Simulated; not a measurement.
# Ni2Sb2, RPBE: a self-consistent calculation at fixed positions

Program: an electronic-structure code (development build), plane waves with its own PAW datasets. The cell is a known structure type with other elements put in, then strained and with its atoms displaced. It was generated, and needn't be a real material.

## Input

Lengths are in Å, energies in eV and positions fractional. Keys for the starting density, mixing and convergence are left out.

```yaml
crystal:
  lattice:
    - [2.045755, 3.502565, 0.017969]
    - [-2.040076, 3.499286, 0.057005]
    - [-0.051788, 0.057427, 5.317057]
  atoms:
    - { symbol: Ni, position: [0.919156, 0.037312, 0.003708] }
    - { symbol: Ni, position: [0.027115, 0.042882, 0.475981] }
    - { symbol: Sb, position: [0.325671, 0.319736, 0.220532] }
    - { symbol: Sb, position: [0.637991, 0.65377, 0.737582] }
kpoints:
  mp_grid: { grid: [5, 5, 4], shift: [0.0, 0.5, 0.5] }
magnetization:
  spin_polarized: false
scf:
  occupations: { method: fermi_dirac }
  lower_state_search: "off"
hamiltonian:
  pseudopotentials: { kind: paw }
  xc: rpbe
basis:
  ecutwfc: 420
```

## Result

- Free energy: -24676.3403 eV per cell, -6169.0851 eV per atom (its zero depends on the PAW datasets)
- Energy extrapolated to zero smearing: -24676.3005 eV per cell
- Valence electrons: 66
- k-points at the start of the run: 50
- Spin: not polarised

Electrons near each atom are the smooth valence density's integral over a sphere (radii in Å: Ni 1.38, Sb 1.40). The spheres may overlap, only waves up to 11 Å⁻¹ are summed, and the values aren't ionic charges.

| Atom | Electrons |
|---|---|
| Ni 1 | 17.76 |
| Ni 2 | 17.70 |
| Sb 3 | 13.18 |
| Sb 4 | 13.11 |

Long-wave Fourier components of the smooth valence density, as its integral over the cell times exp(-iG·r), in electrons:

| h k l | d, Å | Re | Im |
|---|---|---|---|
| 0 0 1 | 5.315 | 1.49 | -2.67 |
| 1 0 0 | 3.531 | 16.1 | 3.37 |
| 0 1 0 | 3.526 | 18.4 | -8.14 |
| 1 1 0 | 3.500 | 18.5 | -4.03 |
| 0 1 1 | 2.976 | -15.6 | -5.20 |
| 1 1 1 | 2.953 | 14.5 | 12.2 |
| 1 0 -1 | 2.949 | 12.7 | 11.0 |
| 1 0 1 | 2.933 | -16.0 | 2.98 |
| 0 1 -1 | 2.901 | 15.3 | 1.96 |
| 1 1 -1 | 2.895 | -14.0 | 10.4 |
| 0 0 2 | 2.658 | 9.68 | -0.93 |
| 0 1 2 | 2.151 | 26.5 | -1.01 |
| 1 1 2 | 2.139 | 27.8 | 3.91 |
| 1 0 -2 | 2.130 | 27.1 | -0.44 |

This state isn't known to be the ground state.
